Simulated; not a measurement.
# Pb3La, PBE: a self-consistent calculation at fixed positions

Program: an electronic-structure code (development build), plane waves with its own PAW datasets. The cell is a slab in vacuum. It was generated, and needn't be a real material.

## Input

Lengths are in Å, energies in eV and positions fractional. Keys for the starting density, mixing and convergence are left out.

```yaml
crystal:
  lattice:
    - [4.886438, 0.0, 0.0]
    - [0.097797, -4.740174, 0.0]
    - [0.0, 0.0, 12.670919]
  atoms:
    - { symbol: Pb, position: [0.483725, 0.527531, 0.079543] }
    - { symbol: Pb, position: [0.469353, 0.990165, 0.278371] }
    - { symbol: Pb, position: [0.967406, 0.521565, 0.28789] }
    - { symbol: La, position: [0.985545, 0.968686, 0.090666] }
kpoints:
  mp_grid: { grid: [4, 4, 1], shift: [0.5, 0.5, 0.0] }
magnetization:
  spin_polarized: false
scf:
  occupations: { method: fermi_dirac }
  lower_state_search: "off"
hamiltonian:
  pseudopotentials: { kind: paw }
  xc: pbe
basis:
  ecutwfc: 420
```

## Result

- Free energy: -41969.2500 eV per cell, -10492.3125 eV per atom (its zero depends on the PAW datasets)
- Energy extrapolated to zero smearing: -41969.2041 eV per cell
- Valence electrons: 53
- k-points at the start of the run: 8
- Spin: not polarised

Electrons near each atom are the smooth valence density's integral over a sphere (radii in Å: Pb 1.40, La 1.40). The spheres may overlap, only waves up to 11 Å⁻¹ are summed, and the values aren't ionic charges.

| Atom | Electrons |
|---|---|
| Pb 1 | 12.08 |
| Pb 2 | 11.99 |
| Pb 3 | 11.98 |
| La 4 | 8.21 |

Long-wave Fourier components of the smooth valence density, as its integral over the cell times exp(-iG·r), in electrons:

| h k l | d, Å | Re | Im |
|---|---|---|---|
| 0 0 1 | 12.671 | 14.8 | -38.3 |
| 0 0 2 | 6.335 | -11.8 | -8.27 |
| 1 0 0 | 4.885 | -3.76 | -0.33 |
| 0 1 0 | 4.740 | -3.67 | 5.26 |
| 1 0 1 | 4.558 | -4.24 | 0.83 |
| 1 0 -1 | 4.558 | -4.08 | -2.00 |
| 0 1 1 | 4.440 | 0.50 | 3.28 |
| 0 1 -1 | 4.440 | -6.53 | 1.12 |
| 0 0 3 | 4.224 | 11.2 | -0.35 |
| 1 0 2 | 3.869 | -2.95 | 3.32 |
| 1 0 -2 | 3.869 | -1.75 | -3.95 |
| 0 1 2 | 3.795 | -1.68 | 1.35 |
| 0 1 -2 | 3.795 | -4.93 | -2.05 |
| 1 1 0 | 3.438 | -3.65 | -1.97 |

This state isn't known to be the ground state.
